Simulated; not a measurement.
# Ge2SiLi4, a composed functional: a self-consistent calculation at fixed positions

Program: an electronic-structure code (development build), plane waves with its own PAW datasets. The cell is a known structure type with other elements put in, then strained and with its atoms displaced. It was generated, and needn't be a real material.

## Input

Lengths are in Å, energies in eV and positions fractional. Keys for the starting density, mixing and convergence are left out.

```yaml
crystal:
  lattice:
    - [4.779719, -0.055083, -0.034891]
    - [-2.437563, 4.072982, 0.010483]
    - [-2.453529, 1.365016, 6.168087]
  atoms:
    - { symbol: Ge, position: [0.412315, 0.558738, 0.238845] }
    - { symbol: Ge, position: [0.267816, 0.707976, 0.802014] }
    - { symbol: Si, position: [0.11166, 0.883068, 0.381679] }
    - { symbol: Li, position: [0.823203, 0.170517, 0.518104] }
    - { symbol: Li, position: [0.729047, 0.335749, 0.09951] }
    - { symbol: Li, position: [0.015895, 0.99773, 0.990414] }
    - { symbol: Li, position: [0.586347, 0.476193, 0.642108] }
kpoints:
  mp_grid: { grid: [5, 5, 3], shift: [0.0, 0.5, 0.5] }
magnetization:
  spin_polarized: false
scf:
  occupations: { method: fermi_dirac }
  lower_state_search: "off"
hamiltonian:
  pseudopotentials: { kind: paw }
  xc: { exchange: { rpw86: 0.12, pbe: 0.88 }, correlation: vwn5 }
basis:
  ecutwfc: 420
```

## Result

- Free energy: -10151.7177 eV per cell, -1450.2454 eV per atom (its zero depends on the PAW datasets)
- Energy extrapolated to zero smearing: -10151.6678 eV per cell
- Valence electrons: 44
- k-points at the start of the run: 38
- Spin: not polarised

Electrons near each atom are the smooth valence density's integral over a sphere (radii in Å: Ge 1.40, Si 1.40, Li 1.40). The spheres may overlap, only waves up to 11 Å⁻¹ are summed, and the values aren't ionic charges.

| Atom | Electrons |
|---|---|
| Ge 1 | 12.89 |
| Ge 2 | 12.88 |
| Si 3 | 3.19 |
| Li 4 | 2.60 |
| Li 5 | 2.59 |
| Li 6 | 2.71 |
| Li 7 | 2.70 |

Long-wave Fourier components of the smooth valence density, as its integral over the cell times exp(-iG·r), in electrons:

| h k l | d, Å | Re | Im |
|---|---|---|---|
| 0 0 1 | 6.152 | 3.21 | -1.69 |
| 1 -1 -1 | 4.065 | -5.83 | 15.9 |
| 1 0 0 | 3.965 | -8.22 | -13.3 |
| 0 1 0 | 3.954 | -11.9 | 12.1 |
| 1 -1 0 | 3.774 | -2.42 | 9.68 |
| 1 0 -1 | 3.747 | -3.90 | -10.2 |
| 0 1 1 | 3.699 | -6.84 | 9.07 |
| 1 -1 -2 | 3.106 | 3.33 | -3.73 |
| 0 0 2 | 3.076 | -13.7 | 2.08 |
| 0 1 -1 | 3.047 | 4.75 | -2.15 |
| 1 0 1 | 3.031 | 4.05 | 1.84 |
| 1 0 -2 | 2.756 | 3.03 | 10.9 |
| 1 -1 1 | 2.745 | 1.97 | -11.5 |
| 0 1 2 | 2.721 | 5.56 | -9.23 |

This state isn't known to be the ground state.
